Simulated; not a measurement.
# MnO2, a composed functional: a self-consistent calculation at fixed positions

Program: an electronic-structure code (development build), plane waves with its own PAW datasets. The cell is a known structure type with other elements put in, at an estimated volume. It was generated, and needn't be a real material.

## Input

Lengths are in Å, energies in eV and positions fractional. Keys for the starting density, mixing and convergence are left out.

```yaml
crystal:
  lattice:
    - [0.0, 2.436349, 2.436349]
    - [2.436349, 0.0, 2.436349]
    - [2.436349, 2.436349, 0.0]
  atoms:
    - { symbol: Mn, position: [0.0, 0.0, 0.0], spin: 4.5 }
    - { symbol: O, position: [0.25, 0.25, 0.25] }
    - { symbol: O, position: [0.75, 0.75, 0.75] }
kpoints:
  mp_grid: { grid: [4, 4, 4], shift: [0, 0, 0] }
magnetization:
  spin_polarized: true
scf:
  occupations: { method: fermi_dirac }
hamiltonian:
  pseudopotentials: { kind: paw }
  xc:
    exchange: hjs_pbesol
    correlation: pbesol
    exx: { coeff: 0.342, omega: 0.294 }
basis:
  ecutwfc: 420
```

## Result

The hybrid ran on the mesh above. Its free energy and density were then corrected to a 6×6×6 mesh, by adding the change that a PBEsol run showed between the two meshes.

- Free energy: -5003.9870 eV per cell, -1667.9957 eV per atom (its zero depends on the PAW datasets)
- Valence electrons: 27
- k-points at the start of the run: 8
- Spin: collinear
- Total spin moment of the cell: about 3.0 μB

Electrons near each atom are the smooth valence density's integral over a sphere (radii in Å: Mn 1.40, O 0.95). The spheres may overlap, only waves up to 11 Å⁻¹ are summed, and the values aren't ionic charges. The spin moments are the program's own, from other spheres that don't overlap.

| Atom | Electrons | Spin moment, μB |
|---|---|---|
| Mn 1 | 14.53 | 3.70 |
| O 2 | 5.60 | -0.57 |
| O 3 | 5.60 | -0.57 |

Long-wave Fourier components of the smooth valence density, as its integral over the cell times exp(-iG·r), in electrons:

| h k l | d, Å | Re | Im |
|---|---|---|---|
| 0 0 1 | 2.813 | 9.80 | 0.00 |
| 0 1 0 | 2.813 | 9.80 | 0.00 |
| 1 0 0 | 2.813 | 9.80 | 0.00 |
| 1 1 1 | 2.813 | 9.80 | 0.00 |
| 0 1 1 | 2.436 | 1.33 | 0.00 |
| 1 0 1 | 2.436 | 1.33 | 0.00 |
| 1 1 0 | 2.436 | 1.33 | 0.00 |
| 0 1 -1 | 1.723 | 11.0 | 0.00 |
| 1 0 -1 | 1.723 | 11.0 | 0.00 |
| 1 1 2 | 1.723 | 11.0 | 0.00 |
| 1 2 1 | 1.723 | 11.0 | 0.00 |
| 1 -1 0 | 1.723 | 11.0 | 0.00 |
| 2 1 1 | 1.723 | 11.0 | 0.00 |
| 0 1 2 | 1.469 | 5.02 | 0.00 |

This state isn't known to be the ground state.
